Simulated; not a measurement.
# HoCuSn, PBE: a self-consistent calculation at fixed positions

Program: an electronic-structure code (development build), plane waves with its own PAW datasets. The cell is a known structure type with other elements put in, at an estimated volume. It was generated, and needn't be a real material.

## Input

Lengths are in Å, energies in eV and positions fractional. Keys for the starting density, mixing and convergence are left out.

```yaml
crystal:
  lattice:
    - [0.0, 3.107192, 3.107192]
    - [3.107192, 0.0, 3.107192]
    - [3.107192, 3.107192, 0.0]
  atoms:
    - { symbol: Ho, position: [0.5, 0.5, 0.5], spin: 4, spin_axis: [0.70711, 0.70711, 0.0] }
    - { symbol: Cu, position: [0.25, 0.25, 0.25], spin: -1, spin_axis: [0.70711, 0.70711, 0.0] }
    - { symbol: Sn, position: [0.0, 0.0, 0.0] }
kpoints:
  mp_grid: { grid: [5, 5, 5], shift: [0.0, 0.0, 0.0] }
magnetization:
  noncollinear: true
  spin_orbit: false
scf:
  occupations: { method: fermi_dirac }
hamiltonian:
  pseudopotentials: { kind: paw }
  xc: pbe
basis:
  ecutwfc: 420
```

## Result

- Free energy: -23969.9279 eV per cell, -7989.9760 eV per atom (its zero depends on the PAW datasets)
- Energy extrapolated to zero smearing: -23969.8816 eV per cell
- Valence electrons: 54
- k-points at the start of the run: 125 (the crystal's symmetry wasn't imposed)
- Spin: spinor wavefunctions
- Total spin moment of the cell: about (2.7, 2.7, 0.0) μB

Electrons near each atom are the smooth valence density's integral over a sphere (radii in Å: Ho 1.40, Cu 1.40, Sn 1.40). The spheres may overlap, only waves up to 11 Å⁻¹ are summed, and the values aren't ionic charges. The spin moments are the program's own, under a smooth weight round each atom that overlaps its neighbours', so an atom can show some of a neighbour's spin and they needn't add up to the total.

| Atom | Electrons | Spin moment (x, y, z), μB |
|---|---|---|
| Ho 1 | 18.99 | 2.55, 2.55, 0.00 |
| Cu 2 | 18.91 | 0.02, 0.02, 0.00 |
| Sn 3 | 12.46 | 0.01, 0.01, 0.00 |

Long-wave Fourier components of the smooth valence density, as the integral over the cell of the density times exp(-iG·r), in electrons:

| h k l | d, Å | Re | Im |
|---|---|---|---|
| 0 1 0 | 3.588 | -5.64 | -15.7 |
| 1 0 0 | 3.588 | -5.64 | -15.7 |
| 1 1 1 | 3.588 | -5.64 | 15.7 |
| 0 0 1 | 3.588 | -5.64 | -15.7 |
| 0 1 1 | 3.107 | 7.43 | 0.00 |
| 1 0 1 | 3.107 | 7.43 | 0.00 |
| 1 1 0 | 3.107 | 7.43 | 0.00 |
| 1 2 1 | 2.197 | 28.3 | 0.00 |
| 2 1 1 | 2.197 | 28.3 | 0.00 |
| 0 1 -1 | 2.197 | 28.3 | 0.00 |
| 1 0 -1 | 2.197 | 28.3 | 0.00 |
| 1 1 2 | 2.197 | 28.3 | 0.00 |
| 1 -1 0 | 2.197 | 28.3 | 0.00 |
| 0 1 2 | 1.874 | -3.88 | 10.7 |

This state isn't known to be the ground state. An open f shell has many self-consistent states, and a run often ends in a higher one.
